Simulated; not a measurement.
# Si2Hg2, PBE: a self-consistent calculation at fixed positions

Program: an electronic-structure code (development build), plane waves with its own PAW datasets. The cell is a known structure type with other elements put in, at an estimated volume. It was generated, and needn't be a real material.

## Input

Lengths are in Å, energies in eV and positions fractional. Keys for the starting density, mixing and convergence are left out.

```yaml
crystal:
  lattice:
    - [3.188469, 0.0, 0.0]
    - [-1.594235, 2.76131, 0.0]
    - [-1.594235, 0.920437, 9.602902]
  atoms:
    - { symbol: Si, position: [0.37457, 0.62543, 0.12371] }
    - { symbol: Si, position: [0.62543, 0.37457, 0.87629] }
    - { symbol: Hg, position: [0.8782, 0.1218, 0.6346] }
    - { symbol: Hg, position: [0.1218, 0.8782, 0.3654] }
kpoints:
  mp_grid: { grid: [7, 7, 2], shift: [0.0, 0.0, 0.5] }
magnetization:
  spin_polarized: false
scf:
  occupations: { method: fermi_dirac }
  lower_state_search: "off"
hamiltonian:
  pseudopotentials: { kind: paw }
  xc: pbe
basis:
  ecutwfc: 420
```

## Result

- Free energy: -28896.2889 eV per cell, -7224.0722 eV per atom (its zero depends on the PAW datasets)
- Energy extrapolated to zero smearing: -28896.2677 eV per cell
- Valence electrons: 48
- k-points at the start of the run: 28
- Spin: not polarised

Electrons near each atom are the smooth valence density's integral over a sphere (radii in Å: Si 1.40, Hg 1.40). The spheres may overlap, only waves up to 11 Å⁻¹ are summed, and the values aren't ionic charges.

| Atom | Electrons |
|---|---|
| Si 1 | 2.84 |
| Si 2 | 2.84 |
| Hg 3 | 18.58 |
| Hg 4 | 18.58 |

Long-wave Fourier components of the smooth valence density, as its integral over the cell times exp(-iG·r), in electrons:

| h k l | d, Å | Re | Im |
|---|---|---|---|
| 0 0 1 | 9.603 | -20.2 | 0.00 |
| 0 0 2 | 4.801 | -3.85 | 0.00 |
| 0 0 3 | 3.201 | 20.0 | 0.00 |
| 0 1 0 | 2.749 | 15.6 | 0.00 |
| 1 0 0 | 2.749 | 15.6 | 0.00 |
| 1 -1 -1 | 2.749 | 15.6 | 0.00 |
| 1 -1 0 | 2.712 | 0.92 | 0.00 |
| 0 1 1 | 2.712 | 0.92 | 0.00 |
| 1 0 -1 | 2.712 | 0.92 | 0.00 |
| 1 -1 -2 | 2.578 | -22.7 | 0.00 |
| 0 1 -1 | 2.578 | -22.7 | 0.00 |
| 1 0 1 | 2.578 | -22.7 | 0.00 |
| 1 -1 1 | 2.490 | -15.5 | 0.00 |
| 0 1 2 | 2.490 | -15.5 | 0.00 |

This state isn't known to be the ground state.
